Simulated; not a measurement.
# Li2O8P2Ni2SbRhMn, PBE: a self-consistent calculation at fixed positions

Program: an electronic-structure code (development build), plane waves with its own PAW datasets. The cell is a stack of two films. It was generated, and needn't be a real material.

## Input

Lengths are in Å, energies in eV and positions fractional. Keys for the starting density, mixing and convergence are left out.

```yaml
crystal:
  lattice:
    - [4.701886, 0.007119, 0.038543]
    - [-0.009481, -6.215307, 0.010686]
    - [0.063779, -0.013277, 7.79535]
  atoms:
    - { symbol: Li, position: [0.964888, 0.838242, 0.494904] }
    - { symbol: Li, position: [0.842733, 0.344794, 0.112605] }
    - { symbol: O, position: [0.754984, 0.030461, 0.151809] }
    - { symbol: O, position: [0.044829, 0.562141, 0.468422] }
    - { symbol: O, position: [0.065371, 0.142157, 0.446864] }
    - { symbol: O, position: [0.740154, 0.610354, 0.152076] }
    - { symbol: P, position: [0.882445, 0.816687, 0.099864] }
    - { symbol: P, position: [0.919788, 0.355097, 0.526418] }
    - { symbol: O, position: [0.179044, 0.840651, 0.170811] }
    - { symbol: O, position: [0.603222, 0.334339, 0.45429] }
    - { symbol: O, position: [0.25862, 0.352008, 0.10969] }
    - { symbol: O, position: [0.520181, 0.820004, 0.514642] }
    - { symbol: Ni, position: [0.401255, 0.061841, 0.308279] }
    - { symbol: Ni, position: [0.380092, 0.576424, 0.303078] }
    - { symbol: Sb, position: [0.676873, 0.817689, 0.826181] }
    - { symbol: Rh, position: [0.163147, 0.093088, 0.828176] }
    - { symbol: Mn, position: [0.637258, 0.330624, 0.832115] }
kpoints:
  mp_grid: { grid: [4, 3, 3], shift: [0.5, 0.0, 0.0] }
magnetization:
  spin_polarized: false
scf:
  occupations: { method: fermi_dirac }
  lower_state_search: "off"
hamiltonian:
  pseudopotentials: { kind: paw }
  xc: pbe
basis:
  ecutwfc: 420
```

## Result

- Free energy: -34917.3607 eV per cell, -2053.9624 eV per atom (its zero depends on the PAW datasets)
- Energy extrapolated to zero smearing: -34917.0212 eV per cell
- Valence electrons: 147
- k-points at the start of the run: 18
- Spin: not polarised

Electrons near each atom are the smooth valence density's integral over a sphere (radii in Å: Li 1.40, O 0.95, P 1.39, Ni 1.38, Sb 1.40, Rh 1.40, Mn 1.40). The spheres may overlap, only waves up to 11 Å⁻¹ are summed, and the values aren't ionic charges.

| Atom | Electrons |
|---|---|
| Li 1 | 3.58 |
| Li 2 | 3.83 |
| O 3 | 5.90 |
| O 4 | 5.96 |
| O 5 | 5.80 |
| O 6 | 5.94 |
| P 7 | 9.11 |
| P 8 | 7.98 |
| O 9 | 5.89 |
| O 10 | 5.74 |
| O 11 | 5.41 |
| O 12 | 5.41 |
| Ni 13 | 17.40 |
| Ni 14 | 17.39 |
| Sb 15 | 13.09 |
| Rh 16 | 15.84 |
| Mn 17 | 13.92 |

Long-wave Fourier components of the smooth valence density, as its integral over the cell times exp(-iG·r), in electrons:

| h k l | d, Å | Re | Im |
|---|---|---|---|
| 0 0 1 | 7.795 | -1.04 | -19.8 |
| 0 1 0 | 6.215 | 9.88 | -5.80 |
| 0 1 1 | 4.868 | 16.0 | 6.68 |
| 0 1 -1 | 4.851 | -3.26 | -9.43 |
| 1 0 0 | 4.701 | -19.6 | -4.95 |
| 1 0 1 | 4.055 | -18.0 | 22.5 |
| 1 0 -1 | 3.997 | 25.5 | -1.03 |
| 0 0 2 | 3.897 | -23.6 | 31.4 |
| 1 -1 0 | 3.755 | 11.6 | -6.74 |
| 1 1 0 | 3.744 | -0.66 | -10.5 |
| 1 -1 1 | 3.398 | 19.1 | 6.18 |
| 1 1 1 | 3.395 | 11.7 | 0.58 |
| 1 -1 -1 | 3.369 | 7.91 | -15.7 |
| 1 1 -1 | 3.355 | -11.5 | 3.04 |

This state isn't known to be the ground state.
